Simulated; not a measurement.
# Sr2O12B4Sn2F, r2SCAN: a self-consistent calculation at fixed positions

Program: an electronic-structure code (development build), plane waves with its own PAW datasets. The cell is a crystal's, with a point defect. It was generated, and needn't be a real material.

## Input

Lengths are in Å, energies in eV and positions fractional. Keys for the starting density, mixing and convergence are left out.

```yaml
crystal:
  lattice:
    - [4.909333, 2.841716, -5.577574]
    - [-2.453072, 4.254618, -0.002647]
    - [2.454089, 1.415332, 5.574246]
  atoms:
    - { symbol: Sr, position: [0.009034, 0.012546, 0.989498] }
    - { symbol: Sr, position: [0.497409, 0.495485, 0.499453] }
    - { symbol: O, position: [0.36451, 0.303584, 0.101815] }
    - { symbol: O, position: [0.874545, 0.81987, 0.614953] }
    - { symbol: O, position: [0.282008, 0.749118, 0.025877] }
    - { symbol: O, position: [0.79534, 0.259761, 0.522546] }
    - { symbol: O, position: [0.0894, 0.435123, 0.830711] }
    - { symbol: O, position: [0.599969, 0.923683, 0.34239] }
    - { symbol: O, position: [0.135511, 0.197518, 0.39173] }
    - { symbol: O, position: [0.630624, 0.70191, 0.898547] }
    - { symbol: O, position: [0.212704, 0.7438, 0.468907] }
    - { symbol: O, position: [0.71095, 0.248834, 0.975796] }
    - { symbol: O, position: [0.386528, 0.068545, 0.649659] }
    - { symbol: O, position: [0.890777, 0.567835, 0.153168] }
    - { symbol: B, position: [0.225856, 0.50665, 0.020089] }
    - { symbol: B, position: [0.722476, 0.008002, 0.502637] }
    - { symbol: B, position: [0.256137, 0.008057, 0.469612] }
    - { symbol: B, position: [0.764435, 0.493217, 0.974152] }
    - { symbol: Sn, position: [0.994505, 0.487529, 0.513731] }
    - { symbol: Sn, position: [0.498759, 0.004955, 0.003995] }
    - { symbol: F, position: [0.239512, 0.32322, 0.782159] }
kpoints:
  mp_grid: { grid: [3, 4, 3], shift: [0.5, 0.5, 0.0] }
magnetization:
  spin_polarized: false
scf:
  occupations: { method: fermi_dirac }
  lower_state_search: "off"
hamiltonian:
  pseudopotentials: { kind: paw }
  xc: r2scan
total_charge: 1
basis:
  ecutwfc: 500
```

## Result

- Free energy: -27460.1782 eV per cell, -1307.6275 eV per atom (its zero depends on the PAW datasets)
- Energy extrapolated to zero smearing: -27460.1746 eV per cell
- Valence electrons: 138
- k-points at the start of the run: 18
- Spin: not polarised

Electrons near each atom are the smooth valence density's integral over a sphere (radii in Å: Sr 1.40, O 0.95, B 1.15, Sn 1.40, F 0.96). The spheres may overlap, only waves up to 11 Å⁻¹ are summed, and the values aren't ionic charges.

| Atom | Electrons |
|---|---|
| Sr 1 | 8.06 |
| Sr 2 | 8.02 |
| O 3 | 5.90 |
| O 4 | 5.81 |
| O 5 | 6.01 |
| O 6 | 5.98 |
| O 7 | 6.06 |
| O 8 | 6.05 |
| O 9 | 5.97 |
| O 10 | 5.86 |
| O 11 | 5.91 |
| O 12 | 5.99 |
| O 13 | 5.94 |
| O 14 | 5.93 |
| B 15 | 5.55 |
| B 16 | 5.55 |
| B 17 | 6.00 |
| B 18 | 5.80 |
| Sn 19 | 12.60 |
| Sn 20 | 12.37 |
| F 21 | 6.85 |

Long-wave Fourier components of the smooth valence density, as its integral over the cell times exp(-iG·r), in electrons:

| h k l | d, Å | Re | Im |
|---|---|---|---|
| 1 0 0 | 7.584 | 1.26 | -7.12 |
| 0 0 1 | 5.961 | 1.18 | 6.95 |
| 1 0 -1 | 5.575 | -16.6 | -3.83 |
| 0 1 0 | 4.911 | -2.65 | -7.36 |
| 1 1 0 | 4.125 | -22.8 | -0.10 |
| 1 0 1 | 4.121 | -10.9 | 2.09 |
| 1 -1 0 | 4.119 | -13.5 | 2.90 |
| 2 0 0 | 3.792 | 4.33 | -0.17 |
| 0 1 1 | 3.791 | 12.5 | -3.26 |
| 0 1 -1 | 3.790 | 5.18 | 2.94 |
| 2 0 -1 | 3.754 | -1.33 | 1.60 |
| 1 1 -1 | 3.687 | 1.23 | 6.29 |
| 1 -1 -1 | 3.683 | 3.49 | -5.43 |
| 1 1 1 | 3.158 | -3.25 | -3.70 |

This state isn't known to be the ground state.
